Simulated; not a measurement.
# Sc2O4Cu2, r2SCAN: a self-consistent calculation at fixed positions

Program: an electronic-structure code (development build), plane waves with its own PAW datasets. The cell matches entry 1531592 of the Crystallography Open Database, at 1.026 times its volume per atom.

## Input

Lengths are in Å, energies in eV and positions fractional. Keys for the starting density, mixing and convergence are left out.

```yaml
crystal:
  lattice:
    - [3.26453421, 0.0, 0.0]
    - [-1.63226711, 2.82716833, 0.0]
    - [0.0, 0.0, 11.46586319]
  atoms:
    - { symbol: Sc, position: [0.0, 0.0, 0.0] }
    - { symbol: Sc, position: [0.0, 0.0, 0.5] }
    - { symbol: O, position: [0.3333, 0.6667, 0.0894] }
    - { symbol: O, position: [0.6666, 0.3333, 0.5894] }
    - { symbol: O, position: [0.3333, 0.6667, 0.4106] }
    - { symbol: O, position: [0.6667, 0.3334, 0.9106] }
    - { symbol: Cu, position: [0.3333, 0.6667, 0.25] }
    - { symbol: Cu, position: [0.6666, 0.3333, 0.75] }
kpoints:
  mp_grid: { grid: [6, 6, 2], shift: [0.0, 0.0, 0.5] }
magnetization:
  spin_polarized: false
scf:
  occupations: { method: fermi_dirac, width: 0.0678 }
hamiltonian:
  pseudopotentials: { kind: paw }
  xc: r2scan
basis:
  ecutwfc: 500
```

## Result

- Free energy: -19828.2907 eV per cell, -2478.5363 eV per atom (its zero depends on the PAW datasets)
- Energy extrapolated to zero smearing: -19828.2907 eV per cell
- Valence electrons: 84
- k-points at the start of the run: 36
- Spin: not polarised

Electrons near each atom are the smooth valence density's integral over a sphere (radii in Å: Sc 1.40, O 0.95, Cu 1.40). The spheres may overlap, only waves up to 11 Å⁻¹ are summed, and the values aren't ionic charges.

| Atom | Electrons |
|---|---|
| Sc 1 | 9.80 |
| Sc 2 | 9.80 |
| O 3 | 5.79 |
| O 4 | 5.79 |
| O 5 | 5.79 |
| O 6 | 5.79 |
| Cu 7 | 18.92 |
| Cu 8 | 18.92 |

Long-wave Fourier components of the smooth valence density, as its integral over the cell times exp(-iG·r), in electrons:

| h k l | d, Å | Re | Im |
|---|---|---|---|
| 0 0 2 | 5.733 | -7.13 | 0.00 |
| 0 0 4 | 2.866 | 29.8 | 0.00 |
| 1 -1 0 | 2.827 | -11.0 | -0.01 |
| 1 0 0 | 2.827 | -11.0 | -0.01 |
| 0 1 0 | 2.827 | -11.0 | 0.00 |
| 1 -1 1 | 2.745 | 32.0 | 0.01 |
| 1 -1 -1 | 2.745 | -32.0 | -0.01 |
| 1 0 1 | 2.745 | -32.0 | -0.01 |
| 1 0 -1 | 2.745 | 32.0 | 0.01 |
| 0 1 1 | 2.745 | 32.0 | 0.00 |
| 0 1 -1 | 2.745 | -32.0 | 0.00 |
| 1 -1 2 | 2.536 | 20.7 | 0.00 |
| 1 -1 -2 | 2.536 | 20.7 | 0.00 |
| 1 0 2 | 2.536 | 20.7 | 0.01 |

This state isn't known to be the ground state.
